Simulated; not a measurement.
# PF3, r2SCAN: a self-consistent calculation at fixed positions

Program: an electronic-structure code (development build), plane waves with its own PAW datasets. The system is an isolated atom, molecule or cluster in a periodic box.

## Input

Lengths are in Å, energies in eV and positions fractional. Keys for the starting density, mixing and convergence are left out.

```yaml
crystal:
  lattice:
    - [11.667818, 0.0, 0.0]
    - [0.0, 11.580283, 0.0]
    - [0.0, 0.0, 10.711675]
  atoms:
    - { symbol: P, position: [0.506745002, 0.53741139, 0.562454773] }
    - { symbol: F, position: [0.476727607, 0.404726034, 0.54771897] }
    - { symbol: F, position: [0.401689664, 0.595273966, 0.460543466] }
    - { symbol: F, position: [0.598310336, 0.542682199, 0.437545227] }
kpoints:
  mp_grid: { grid: [1, 1, 1], shift: [0.0, 0.0, 0.0] }
magnetization:
  spin_polarized: false
scf:
  occupations: { method: gaussian, width: 0.1576 }
  lower_state_search: "off"
hamiltonian:
  pseudopotentials: { kind: paw }
  xc: r2scan
basis:
  ecutwfc: 500
```

## Result

- Free energy: -3188.7293 eV per cell, -797.1823 eV per atom (its zero depends on the PAW datasets)
- Energy extrapolated to zero smearing: -3188.7293 eV per cell
- Valence electrons: 26
- k-points at the start of the run: 1
- Spin: not polarised

Electrons near each atom are the smooth valence density's integral over a sphere (radii in Å: P 1.39, F 0.96). The spheres may overlap, only waves up to 11 Å⁻¹ are summed, and the values aren't ionic charges.

| Atom | Electrons |
|---|---|
| P 1 | 6.29 |
| F 2 | 6.81 |
| F 3 | 6.70 |
| F 4 | 6.73 |

Long-wave Fourier components of the smooth valence density, as its integral over the cell times exp(-iG·r), in electrons:

| h k l | d, Å | Re | Im |
|---|---|---|---|
| 1 0 0 | 11.668 | -22.6 | -0.85 |
| 0 1 0 | 11.580 | -22.4 | 2.92 |
| 0 0 1 | 10.712 | -23.7 | -0.78 |
| 1 1 0 | 8.219 | 20.0 | -1.68 |
| 1 -1 0 | 8.219 | 18.8 | 1.90 |
| 1 0 1 | 7.891 | 21.4 | 1.05 |
| 1 0 -1 | 7.891 | 19.8 | 0.94 |
| 0 1 1 | 7.864 | 22.9 | -1.77 |
| 0 1 -1 | 7.864 | 18.0 | -3.47 |
| 1 1 1 | 6.521 | -21.2 | 0.76 |
| 1 1 -1 | 6.521 | -15.4 | 1.80 |
| 1 -1 1 | 6.521 | -15.8 | -1.72 |
| 1 -1 -1 | 6.521 | -18.3 | -1.99 |
| 2 0 0 | 5.834 | 14.0 | 1.62 |

This state isn't known to be the ground state.
